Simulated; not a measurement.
# Pd4Ga4, RPBE: a self-consistent calculation at fixed positions

Program: an electronic-structure code (development build), plane waves with its own PAW datasets. The cell is a slab in vacuum. It was generated, and needn't be a real material.

## Input

Lengths are in Å, energies in eV and positions fractional. Keys for the starting density, mixing and convergence are left out.

```yaml
crystal:
  lattice:
    - [3.295118, 0.0, 0.0]
    - [0.204194, -6.091762, 0.0]
    - [0.0, 0.0, 22.47088336]
  atoms:
    - { symbol: Pd, position: [0.23697, 0.028072, 0.37826728] }
    - { symbol: Pd, position: [0.826416, 0.014401, 0.54956495] }
    - { symbol: Pd, position: [0.738338, 0.507319, 0.50730477] }
    - { symbol: Pd, position: [0.272577, 0.500857, 0.40676326] }
    - { symbol: Ga, position: [0.321422, 0.207652, 0.49022913] }
    - { symbol: Ga, position: [0.834836, 0.808497, 0.44126801] }
    - { symbol: Ga, position: [0.817706, 0.297488, 0.62173272] }
    - { symbol: Ga, position: [0.303038, 0.695675, 0.5719233] }
kpoints:
  mp_grid: { grid: [6, 3, 1], shift: [0.0, 0.5, 0.0] }
magnetization:
  spin_polarized: false
scf:
  occupations: { method: gaussian, width: 0.0161 }
  lower_state_search: "off"
hamiltonian:
  pseudopotentials: { kind: paw }
  xc: rpbe
efield:
  axis: 3
  dipole_correction: true
  amplitude: -0.127
basis:
  ecutwfc: 420
```

## Result

- Free energy: -43077.0979 eV per cell, -5384.6372 eV per atom (its zero depends on the PAW datasets)
- Energy extrapolated to zero smearing: -43077.0966 eV per cell
- Valence electrons: 124
- k-points at the start of the run: 10
- Spin: not polarised

Electrons near each atom are the smooth valence density's integral over a sphere (radii in Å: Pd 1.40, Ga 1.40). The spheres may overlap, only waves up to 11 Å⁻¹ are summed, and the values aren't ionic charges.

| Atom | Electrons |
|---|---|
| Pd 1 | 17.12 |
| Pd 2 | 17.52 |
| Pd 3 | 17.60 |
| Pd 4 | 17.21 |
| Ga 5 | 12.34 |
| Ga 6 | 12.25 |
| Ga 7 | 11.80 |
| Ga 8 | 12.09 |

Long-wave Fourier components of the smooth valence density, as the integral over the cell of the density times exp(-iG·r), in electrons:

| h k l | d, Å | Re | Im |
|---|---|---|---|
| 0 0 1 | 22.471 | -108 | -6.80 |
| 0 0 2 | 11.235 | 69.0 | 9.23 |
| 0 0 3 | 7.490 | -24.2 | -5.42 |
| 0 1 0 | 6.092 | -0.38 | -3.92 |
| 0 1 1 | 5.880 | 6.40 | -1.82 |
| 0 1 -1 | 5.880 | -2.87 | 5.44 |
| 0 0 4 | 5.618 | -8.06 | -3.00 |
| 0 1 2 | 5.355 | -11.1 | 5.32 |
| 0 1 -2 | 5.355 | 1.52 | -0.17 |
| 0 1 3 | 4.726 | 11.1 | -1.29 |
| 0 1 -3 | 4.726 | 2.93 | -8.38 |
| 0 0 5 | 4.494 | 19.2 | 12.0 |
| 0 1 4 | 4.130 | -6.03 | -10.3 |
| 0 1 -4 | 4.130 | -7.17 | 13.1 |

This state isn't known to be the ground state.
